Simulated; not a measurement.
# Ti2Sb2, PBE: a self-consistent calculation at fixed positions

Program: an electronic-structure code (development build), plane waves with its own PAW datasets. The cell is a known structure type with other elements put in, at an estimated volume. It was generated, and needn't be a real material.

## Input

Lengths are in Å, energies in eV and positions fractional. Keys for the starting density, mixing and convergence are left out.

```yaml
crystal:
  lattice:
    - [5.67600768, 2.83800384, 2.83800384]
    - [2.83800384, 5.67600768, 2.83800384]
    - [2.83800384, 2.83800384, 5.67600768]
  atoms:
    - { symbol: Ti, position: [0.0, 0.0, 0.0], spin: 1.0 }
    - { symbol: Ti, position: [0.5, 0.5, 0.5], spin: -1.0 }
    - { symbol: Sb, position: [0.25, 0.25, 0.25] }
    - { symbol: Sb, position: [0.75, 0.75, 0.75] }
kpoints:
  mp_grid: { grid: [5, 5, 5], shift: [0.5, 0.5, 0.5] }
magnetization:
  spin_polarized: true
scf:
  occupations: { method: fermi_dirac, width: 0.0621 }
hamiltonian:
  pseudopotentials: { kind: paw }
  xc: pbe
basis:
  ecutwfc: 420
```

## Result

- Free energy: -17969.5284 eV per cell, -4492.3821 eV per atom (its zero depends on the PAW datasets)
- Energy extrapolated to zero smearing: -17969.5030 eV per cell
- Valence electrons: 54
- k-points at the start of the run: 19
- Spin: collinear
- Total spin moment of the cell: about 0.0 μB

Electrons near each atom are the smooth valence density's integral over a sphere (radii in Å: Ti 1.40, Sb 1.40). The spheres may overlap, only waves up to 11 Å⁻¹ are summed, and the values aren't ionic charges. The spin moments are the program's own, from other spheres that don't overlap.

| Atom | Electrons | Spin moment, μB |
|---|---|---|
| Ti 1 | 10.75 | 0.48 |
| Ti 2 | 10.75 | -0.48 |
| Sb 3 | 13.29 | 0.00 |
| Sb 4 | 13.29 | 0.00 |

Long-wave Fourier components of the smooth valence density, as the integral over the cell of the density times exp(-iG·r), in electrons:

| h k l | d, Å | Re | Im |
|---|---|---|---|
| 0 1 1 | 3.277 | -3.60 | 0.00 |
| 1 0 1 | 3.277 | -3.60 | 0.00 |
| 1 1 0 | 3.277 | -3.60 | 0.00 |
| 2 2 2 | 3.277 | -3.61 | 0.00 |
| 1 1 2 | 2.838 | 30.7 | 0.00 |
| 1 2 1 | 2.838 | 30.7 | 0.00 |
| 2 1 1 | 2.838 | 30.7 | 0.00 |
| 0 1 -1 | 2.007 | 21.5 | 0.00 |
| 1 0 -1 | 2.007 | 21.5 | 0.00 |
| 1 -1 0 | 2.007 | 21.5 | 0.00 |
| 2 3 3 | 2.007 | 21.5 | 0.00 |
| 3 2 3 | 2.007 | 21.5 | 0.00 |
| 3 3 2 | 2.007 | 21.5 | 0.00 |
| 2 3 1 | 1.711 | -1.68 | 0.00 |

This state isn't known to be the ground state.
